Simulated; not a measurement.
# F9Sc3, a composed functional: a self-consistent calculation at fixed positions

Program: an electronic-structure code (development build), plane waves with its own PAW datasets. The cell is strained, with displaced atoms. It was generated, and needn't be a real material.

## Input

Lengths are in Å, energies in eV and positions fractional. Keys for the starting density, mixing and convergence are left out.

```yaml
crystal:
  lattice:
    - [3.83111, 6.697724, 0.021097]
    - [-3.806729, 6.683648, 0.109154]
    - [-0.045192, 0.038594, 3.905418]
  atoms:
    - { symbol: F, position: [0.218224, 0.207312, 0.994219] }
    - { symbol: F, position: [0.784835, 0.427286, 0.009728] }
    - { symbol: F, position: [0.579082, 0.209713, 0.991953] }
    - { symbol: F, position: [0.79099, 0.793184, 0.997274] }
    - { symbol: F, position: [0.219678, 0.567591, 0.990083] }
    - { symbol: F, position: [0.431045, 0.789796, 0.009379] }
    - { symbol: F, position: [0.50385, 0.494806, 0.501801] }
    - { symbol: F, position: [0.506275, 0.002047, 0.493393] }
    - { symbol: F, position: [0.998878, 0.497444, 0.50189] }
    - { symbol: Sc, position: [0.506285, 0.497477, 0.987637] }
    - { symbol: Sc, position: [0.510044, 0.995489, 0.001398] }
    - { symbol: Sc, position: [0.999448, 0.50135, 0.001399] }
kpoints:
  mp_grid: { grid: [3, 3, 5], shift: [0.0, 0.5, 0.5] }
magnetization:
  spin_polarized: false
scf:
  occupations: { method: fermi_dirac }
  lower_state_search: "off"
hamiltonian:
  pseudopotentials: { kind: paw }
  xc: { exchange: r2scan, correlation: pbe }
basis:
  ecutwfc: 500
```

## Result

- Free energy: -13734.1035 eV per cell, -1144.5086 eV per atom (its zero depends on the PAW datasets)
- Energy extrapolated to zero smearing: -13734.1035 eV per cell
- Valence electrons: 96
- k-points at the start of the run: 23
- Spin: not polarised

Electrons near each atom are the smooth valence density's integral over a sphere (radii in Å: F 0.96, Sc 1.40). The spheres may overlap, only waves up to 11 Å⁻¹ are summed, and the values aren't ionic charges.

| Atom | Electrons |
|---|---|
| F 1 | 6.81 |
| F 2 | 6.83 |
| F 3 | 6.82 |
| F 4 | 6.83 |
| F 5 | 6.81 |
| F 6 | 6.82 |
| F 7 | 6.84 |
| F 8 | 6.84 |
| F 9 | 6.83 |
| Sc 10 | 10.40 |
| Sc 11 | 10.50 |
| Sc 12 | 10.26 |

Long-wave Fourier components of the smooth valence density, as its integral over the cell times exp(-iG·r), in electrons:

| h k l | d, Å | Re | Im |
|---|---|---|---|
| 1 1 0 | 6.690 | -21.8 | 0.69 |
| 1 0 0 | 6.644 | -22.2 | 1.67 |
| 0 1 0 | 6.621 | -21.2 | -0.45 |
| 0 0 1 | 3.904 | 40.6 | 0.62 |
| 2 1 0 | 3.858 | -17.0 | -0.07 |
| 1 2 0 | 3.844 | -17.4 | 0.17 |
| 1 -1 0 | 3.818 | -16.5 | 0.20 |
| 0 1 1 | 3.408 | -5.02 | -0.53 |
| 1 1 1 | 3.401 | -7.31 | 0.76 |
| 1 0 -1 | 3.381 | -6.86 | 0.69 |
| 1 0 1 | 3.351 | -5.77 | 0.35 |
| 2 2 0 | 3.345 | 22.9 | -0.87 |
| 1 1 -1 | 3.343 | -4.72 | -0.48 |
| 2 0 0 | 3.322 | 23.3 | -1.55 |

This state isn't known to be the ground state.
